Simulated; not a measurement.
# Se2Si2Zr2, r2SCAN: a self-consistent calculation at fixed positions

Program: an electronic-structure code (development build), plane waves with its own PAW datasets. The cell is a known structure type with other elements put in, at an estimated volume. It was generated, and needn't be a real material.

## Input

Lengths are in Å, energies in eV and positions fractional. Keys for the starting density, mixing and convergence are left out.

```yaml
crystal:
  lattice:
    - [3.683506, 0.0, 0.0]
    - [0.0, 3.683506, 0.0]
    - [0.0, 0.0, 8.372076]
  atoms:
    - { symbol: Se, position: [0.0, 0.5, 0.622] }
    - { symbol: Se, position: [0.5, 0.0, 0.378] }
    - { symbol: Si, position: [0.0, 0.0, 0.0] }
    - { symbol: Si, position: [0.5, 0.5, 0.0] }
    - { symbol: Zr, position: [0.0, 0.5, 0.2725] }
    - { symbol: Zr, position: [0.5, 0.0, 0.7275] }
kpoints:
  mp_grid: { grid: [5, 5, 2], shift: [0.5, 0.5, 0.5] }
magnetization:
  spin_polarized: false
scf:
  occupations: { method: fermi_dirac }
  lower_state_search: "off"
hamiltonian:
  pseudopotentials: { kind: paw }
  xc: r2scan
total_charge: 1
basis:
  ecutwfc: 500
```

## Result

- Free energy: -20643.9213 eV per cell, -3440.6535 eV per atom (its zero depends on the PAW datasets)
- Energy extrapolated to zero smearing: -20643.8848 eV per cell
- Valence electrons: 63
- k-points at the start of the run: 6
- Spin: not polarised

Electrons near each atom are the smooth valence density's integral over a sphere (radii in Å: Se 1.40, Si 1.40, Zr 1.40). The spheres may overlap, only waves up to 11 Å⁻¹ are summed, and the values aren't ionic charges.

| Atom | Electrons |
|---|---|
| Se 1 | 15.17 |
| Se 2 | 15.17 |
| Si 3 | 3.26 |
| Si 4 | 3.26 |
| Zr 5 | 9.82 |
| Zr 6 | 9.82 |

Long-wave Fourier components of the smooth valence density, as its integral over the cell times exp(-iG·r), in electrons:

| h k l | d, Å | Re | Im |
|---|---|---|---|
| 0 0 1 | 8.372 | -18.0 | 0.00 |
| 0 0 2 | 4.186 | -10.2 | 0.00 |
| 0 1 1 | 3.372 | 0.00 | -3.13 |
| 0 1 -1 | 3.372 | 0.00 | 3.13 |
| 1 0 1 | 3.372 | 0.00 | 3.13 |
| 1 0 -1 | 3.372 | 0.00 | -3.13 |
| 0 0 3 | 2.791 | 19.6 | 0.00 |
| 0 1 2 | 2.765 | 0.00 | 17.7 |
| 0 1 -2 | 2.765 | 0.00 | -17.7 |
| 1 0 2 | 2.765 | 0.00 | -17.7 |
| 1 0 -2 | 2.765 | 0.00 | 17.7 |
| 1 1 0 | 2.605 | -28.2 | 0.00 |
| 1 -1 0 | 2.605 | -28.2 | 0.00 |
| 1 1 1 | 2.487 | 16.0 | 0.00 |

This state isn't known to be the ground state.
